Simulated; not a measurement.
# P6Ge2, PBE: a self-consistent calculation at fixed positions

Program: an electronic-structure code (development build), plane waves with its own PAW datasets. The cell is a known structure type with other elements put in, then strained and with its atoms displaced. It was generated, and needn't be a real material.

## Input

Lengths are in Å, energies in eV and positions fractional. Keys for the starting density, mixing and convergence are left out.

```yaml
crystal:
  lattice:
    - [3.575908, 2.262347, 3.530789]
    - [-3.4981, 2.278458, 3.439078]
    - [0.052857, -4.009807, 3.162169]
  atoms:
    - { symbol: P, position: [0.798181, 0.25002, 0.805061] }
    - { symbol: P, position: [0.791956, 0.797164, 0.249555] }
    - { symbol: P, position: [0.248759, 0.795488, 0.797347] }
    - { symbol: P, position: [0.200794, 0.758614, 0.197236] }
    - { symbol: P, position: [0.745625, 0.201733, 0.211816] }
    - { symbol: P, position: [0.203324, 0.195781, 0.742456] }
    - { symbol: Ge, position: [0.254582, 0.260543, 0.258785] }
    - { symbol: Ge, position: [0.750885, 0.74204, 0.743788] }
kpoints:
  mp_grid: { grid: [4, 4, 4], shift: [0.5, 0.5, 0.5] }
magnetization:
  spin_polarized: false
scf:
  occupations: { method: gaussian, width: 0.0701 }
  lower_state_search: "off"
hamiltonian:
  pseudopotentials: { kind: paw }
  xc: pbe
basis:
  ecutwfc: 420
```

## Result

- Free energy: -13123.1844 eV per cell, -1640.3980 eV per atom (its zero depends on the PAW datasets)
- Energy extrapolated to zero smearing: -13123.1817 eV per cell
- Valence electrons: 58
- k-points at the start of the run: 32
- Spin: not polarised

Electrons near each atom are the smooth valence density's integral over a sphere (radii in Å: P 1.39, Ge 1.40). The spheres may overlap, only waves up to 11 Å⁻¹ are summed, and the values aren't ionic charges.

| Atom | Electrons |
|---|---|
| P 1 | 4.80 |
| P 2 | 4.76 |
| P 3 | 4.88 |
| P 4 | 4.82 |
| P 5 | 4.81 |
| P 6 | 4.79 |
| Ge 7 | 12.76 |
| Ge 8 | 12.75 |

Long-wave Fourier components of the smooth valence density, as its integral over the cell times exp(-iG·r), in electrons:

| h k l | d, Å | Re | Im |
|---|---|---|---|
| 1 0 0 | 5.425 | 3.81 | 0.03 |
| 0 1 0 | 5.333 | 3.10 | 0.07 |
| 0 0 1 | 5.085 | 2.86 | -0.06 |
| 1 1 0 | 4.142 | -15.9 | 0.40 |
| 1 0 1 | 3.853 | -15.8 | 0.69 |
| 0 1 1 | 3.764 | -16.0 | 0.49 |
| 0 1 -1 | 3.602 | 16.8 | 0.28 |
| 1 0 -1 | 3.582 | 16.6 | -0.32 |
| 1 -1 0 | 3.536 | 16.6 | -0.40 |
| 1 1 1 | 3.363 | 9.72 | 0.00 |
| 1 1 -1 | 3.079 | -2.44 | -0.03 |
| 1 -1 1 | 2.929 | -1.99 | -0.05 |
| 1 -1 -1 | 2.878 | -3.69 | -0.06 |
| 2 0 0 | 2.712 | -25.5 | 0.43 |

This state isn't known to be the ground state.
